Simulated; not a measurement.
# Br6GeRb2, a composed functional: a self-consistent calculation at fixed positions

Program: an electronic-structure code (development build), plane waves with its own PAW datasets. The cell is a known structure type with other elements put in, then strained and with its atoms displaced. It was generated, and needn't be a real material.

## Input

Lengths are in Å, energies in eV and positions fractional. Keys for the starting density, mixing and convergence are left out.

```yaml
crystal:
  lattice:
    - [4.9e-05, 5.264407, 5.248343]
    - [5.258104, -0.016024, 5.264416]
    - [5.243234, 5.265609, -0.001153]
  atoms:
    - { symbol: Br, position: [0.7671, 0.263906, 0.253343] }
    - { symbol: Br, position: [0.244084, 0.745583, 0.250105] }
    - { symbol: Br, position: [0.247621, 0.733862, 0.764751] }
    - { symbol: Br, position: [0.719341, 0.241492, 0.763602] }
    - { symbol: Br, position: [0.251279, 0.257421, 0.739738] }
    - { symbol: Br, position: [0.789582, 0.753219, 0.222512] }
    - { symbol: Ge, position: [0.496433, 0.477892, 0.524443] }
    - { symbol: Rb, position: [0.222513, 0.262007, 0.25867] }
    - { symbol: Rb, position: [0.747133, 0.738534, 0.738197] }
kpoints:
  mp_grid: { grid: [3, 3, 3], shift: [0.5, 0.5, 0.5] }
magnetization:
  spin_polarized: false
scf:
  occupations: { method: fermi_dirac, width: 0.0197 }
  lower_state_search: "off"
hamiltonian:
  pseudopotentials: { kind: paw }
  xc:
    exchange: { pbe: { weight: 1.0, kappa: 0.778, mu: 0.1333 } }
    correlation: { pbe: { weight: 1.0, beta: 0.0817 } }
basis:
  ecutwfc: 420
```

## Result

- Free energy: -27071.3113 eV per cell, -3007.9235 eV per atom (its zero depends on the PAW datasets)
- Energy extrapolated to zero smearing: -27071.3113 eV per cell
- Valence electrons: 74
- k-points at the start of the run: 14
- Spin: not polarised

Electrons near each atom are the smooth valence density's integral over a sphere (radii in Å: Br 1.40, Ge 1.40, Rb 1.40). The spheres may overlap, only waves up to 11 Å⁻¹ are summed, and the values aren't ionic charges.

| Atom | Electrons |
|---|---|
| Br 1 | 6.04 |
| Br 2 | 5.97 |
| Br 3 | 6.02 |
| Br 4 | 6.07 |
| Br 5 | 6.06 |
| Br 6 | 5.97 |
| Ge 7 | 12.67 |
| Rb 8 | 7.45 |
| Rb 9 | 7.44 |

Long-wave Fourier components of the smooth valence density, as its integral over the cell times exp(-iG·r), in electrons:

| h k l | d, Å | Re | Im |
|---|---|---|---|
| 0 1 0 | 6.092 | -14.4 | -1.57 |
| 0 0 1 | 6.069 | -11.7 | 1.76 |
| 1 1 1 | 6.067 | -12.8 | 0.05 |
| 1 0 0 | 6.067 | -10.1 | -0.46 |
| 1 0 1 | 5.273 | 9.07 | -4.93 |
| 1 1 0 | 5.257 | 8.86 | 3.61 |
| 0 1 1 | 5.251 | 9.23 | 1.12 |
| 0 1 -1 | 3.729 | 12.6 | 3.99 |
| 1 -1 0 | 3.726 | 12.7 | -1.12 |
| 1 2 1 | 3.720 | 12.9 | 5.08 |
| 2 1 1 | 3.717 | 13.0 | 0.89 |
| 1 1 2 | 3.715 | 12.9 | 0.87 |
| 1 0 -1 | 3.710 | 12.8 | 5.80 |
| 1 -1 1 | 3.184 | -9.44 | 2.73 |

This state isn't known to be the ground state.
